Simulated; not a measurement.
# ThGe, PBE0 with spin-orbit coupling: a self-consistent calculation at fixed positions

Program: an electronic-structure code (development build), plane waves with its own PAW datasets. The cell matches entry 1539175 of the Crystallography Open Database, at 0.999 times its volume per atom.

## Input

Lengths are in Å, energies in eV and positions fractional. Keys for the starting density, mixing and convergence are left out.

```yaml
crystal:
  lattice:
    - [0.0, 3.015647, 3.015647]
    - [3.015647, 0.0, 3.015647]
    - [3.015647, 3.015647, 0.0]
  atoms:
    - { symbol: Th, position: [0.5, 0.5, 0.5] }
    - { symbol: Ge, position: [0.0, 0.0, 0.0] }
kpoints:
  mp_grid: { grid: [3, 3, 3], shift: [0, 0, 0] }
magnetization:
  noncollinear: true
  spin_orbit: true
scf:
  occupations: { method: fermi_dirac }
hamiltonian:
  pseudopotentials: { kind: paw_fr }
  xc: pbe0
basis:
  ecutwfc: 420
```

## Result

The hybrid ran on the mesh above. Its free energy and density were then corrected to a 5×5×5 mesh, by adding the change that a PBE run showed between the two meshes.

- Free energy: -17561.4394 eV per cell, -8780.7197 eV per atom (its zero depends on the PAW datasets)
- Valence electrons: 26
- k-points at the start of the run: 4
- Spin: spinor wavefunctions, with every site's spin moment under 0.01 μB

Electrons near each atom are the smooth valence density's integral over a sphere (radii in Å: Th 1.40, Ge 1.40). The spheres may overlap, only waves up to 11 Å⁻¹ are summed, and the values aren't ionic charges.

| Atom | Electrons |
|---|---|
| Th 1 | 8.40 |
| Ge 2 | 13.19 |

Long-wave Fourier components of the smooth valence density, as its integral over the cell times exp(-iG·r), in electrons:

| h k l | d, Å | Re | Im |
|---|---|---|---|
| 0 0 1 | 3.482 | 5.67 | 0.00 |
| 0 1 0 | 3.482 | 5.67 | 0.00 |
| 1 0 0 | 3.482 | 5.67 | 0.00 |
| 1 1 1 | 3.482 | 5.67 | 0.00 |
| 0 1 1 | 3.016 | 13.5 | 0.00 |
| 1 0 1 | 3.016 | 13.5 | 0.00 |
| 1 1 0 | 3.016 | 13.5 | 0.00 |
| 0 1 -1 | 2.132 | 9.04 | 0.00 |
| 1 0 -1 | 2.132 | 9.04 | 0.00 |
| 1 1 2 | 2.132 | 9.04 | 0.00 |
| 1 2 1 | 2.132 | 9.04 | 0.00 |
| 1 -1 0 | 2.132 | 9.04 | 0.00 |
| 2 1 1 | 2.132 | 9.04 | 0.00 |
| 0 1 2 | 1.819 | 6.08 | 0.00 |

This state isn't known to be the ground state.
